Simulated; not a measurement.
# WK2Cl6, r2SCAN: a self-consistent calculation at fixed positions

Program: an electronic-structure code (development build), plane waves with its own PAW datasets. The cell is a known structure type with other elements put in, at an estimated volume. It was generated, and needn't be a real material.

## Input

Lengths are in Å, energies in eV and positions fractional. Keys for the starting density, mixing and convergence are left out.

```yaml
crystal:
  lattice:
    - [0.0, 4.85365968, 4.85365968]
    - [4.85365968, 0.0, 4.85365968]
    - [4.85365968, 4.85365968, 0.0]
  atoms:
    - { symbol: W, position: [0.0, 0.0, 0.0] }
    - { symbol: K, position: [0.25, 0.25, 0.25] }
    - { symbol: K, position: [0.75, 0.75, 0.75] }
    - { symbol: Cl, position: [0.237, 0.763, 0.763] }
    - { symbol: Cl, position: [0.763, 0.237, 0.763] }
    - { symbol: Cl, position: [0.763, 0.237, 0.237] }
    - { symbol: Cl, position: [0.237, 0.763, 0.237] }
    - { symbol: Cl, position: [0.763, 0.763, 0.237] }
    - { symbol: Cl, position: [0.237, 0.237, 0.763] }
kpoints:
  mp_grid: { grid: [3, 3, 3], shift: [0.0, 0.0, 0.0] }
magnetization:
  spin_polarized: false
scf:
  occupations: { method: fermi_dirac, width: 0.0361 }
  lower_state_search: "off"
hamiltonian:
  pseudopotentials: { kind: paw }
  xc: r2scan
basis:
  ecutwfc: 500
```

## Result

- Free energy: -19997.0995 eV per cell, -2221.8999 eV per atom (its zero depends on the PAW datasets)
- Energy extrapolated to zero smearing: -19997.0726 eV per cell
- Valence electrons: 74
- k-points at the start of the run: 4
- Spin: not polarised

Electrons near each atom are the smooth valence density's integral over a sphere (radii in Å: W 1.40, K 1.40, Cl 1.28). The spheres may overlap, only waves up to 11 Å⁻¹ are summed, and the values aren't ionic charges.

| Atom | Electrons |
|---|---|
| W 1 | 12.74 |
| K 2 | 7.79 |
| K 3 | 7.79 |
| Cl 4 | 6.32 |
| Cl 5 | 6.32 |
| Cl 6 | 6.32 |
| Cl 7 | 6.32 |
| Cl 8 | 6.32 |
| Cl 9 | 6.32 |

Long-wave Fourier components of the smooth valence density, as its integral over the cell times exp(-iG·r), in electrons:

| h k l | d, Å | Re | Im |
|---|---|---|---|
| 0 0 1 | 5.604 | 14.1 | 0.00 |
| 0 1 0 | 5.604 | 14.1 | 0.00 |
| 1 0 0 | 5.604 | 14.1 | 0.00 |
| 1 1 1 | 5.604 | 14.1 | 0.00 |
| 0 1 1 | 4.854 | 7.83 | 0.00 |
| 1 0 1 | 4.854 | 7.83 | 0.00 |
| 1 1 0 | 4.854 | 7.83 | 0.00 |
| 0 1 -1 | 3.432 | 11.4 | 0.00 |
| 1 0 -1 | 3.432 | 11.4 | 0.00 |
| 1 1 2 | 3.432 | 11.4 | 0.00 |
| 1 -1 0 | 3.432 | 11.4 | 0.00 |
| 1 2 1 | 3.432 | 11.4 | 0.00 |
| 2 1 1 | 3.432 | 11.4 | 0.00 |
| 0 1 2 | 2.927 | 6.51 | 0.00 |

This state isn't known to be the ground state.
